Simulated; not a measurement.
# TlC, PBE: a self-consistent calculation at fixed positions

Program: an electronic-structure code (development build), plane waves with its own PAW datasets. The cell is strained, with displaced atoms. It was generated, and needn't be a real material.

## Input

Lengths are in Å, energies in eV and positions fractional. Keys for the starting density, mixing and convergence are left out.

```yaml
crystal:
  lattice:
    - [4.089658, -0.013274, 0.002878]
    - [-0.013274, 4.086806, -0.008363]
    - [0.002878, -0.008363, 4.099486]
  atoms:
    - { symbol: Tl, position: [0.021818, 0.990129, 0.010641] }
    - { symbol: C, position: [0.503547, 0.51257, 0.506377] }
kpoints:
  mp_grid: { grid: [5, 5, 5], shift: [0.5, 0.5, 0.5] }
magnetization:
  spin_polarized: false
scf:
  occupations: { method: fermi_dirac, width: 0.0824 }
  lower_state_search: "off"
hamiltonian:
  pseudopotentials: { kind: paw }
  xc: pbe
basis:
  ecutwfc: 420
```

## Result

- Free energy: -11688.3452 eV per cell, -5844.1726 eV per atom (its zero depends on the PAW datasets)
- Energy extrapolated to zero smearing: -11688.3086 eV per cell
- Valence electrons: 17
- k-points at the start of the run: 63
- Spin: not polarised

Electrons near each atom are the smooth valence density's integral over a sphere (radii in Å: Tl 1.40, C 1.06). The spheres may overlap, only waves up to 11 Å⁻¹ are summed, and the values aren't ionic charges.

| Atom | Electrons |
|---|---|
| Tl 1 | 11.07 |
| C 2 | 2.93 |

Long-wave Fourier components of the smooth valence density, as its integral over the cell times exp(-iG·r), in electrons:

| h k l | d, Å | Re | Im |
|---|---|---|---|
| 0 0 1 | 4.099 | 6.01 | -0.48 |
| 1 0 0 | 4.090 | 5.94 | -1.15 |
| 0 1 0 | 4.087 | 6.01 | 0.78 |
| 1 -1 0 | 2.900 | 8.55 | -1.20 |
| 0 1 -1 | 2.900 | 8.62 | 0.77 |
| 1 0 1 | 2.897 | 8.53 | -1.47 |
| 1 0 -1 | 2.893 | 8.64 | -0.43 |
| 0 1 1 | 2.888 | 8.62 | -0.27 |
| 1 1 0 | 2.881 | 8.59 | -0.70 |
| 1 -1 1 | 2.372 | 3.54 | -1.38 |
| 1 -1 -1 | 2.363 | 3.67 | -0.81 |
| 1 1 -1 | 2.360 | 3.70 | 0.04 |
| 1 1 1 | 2.355 | 3.65 | -0.52 |
| 0 0 2 | 2.050 | 5.08 | -0.62 |

This state isn't known to be the ground state.
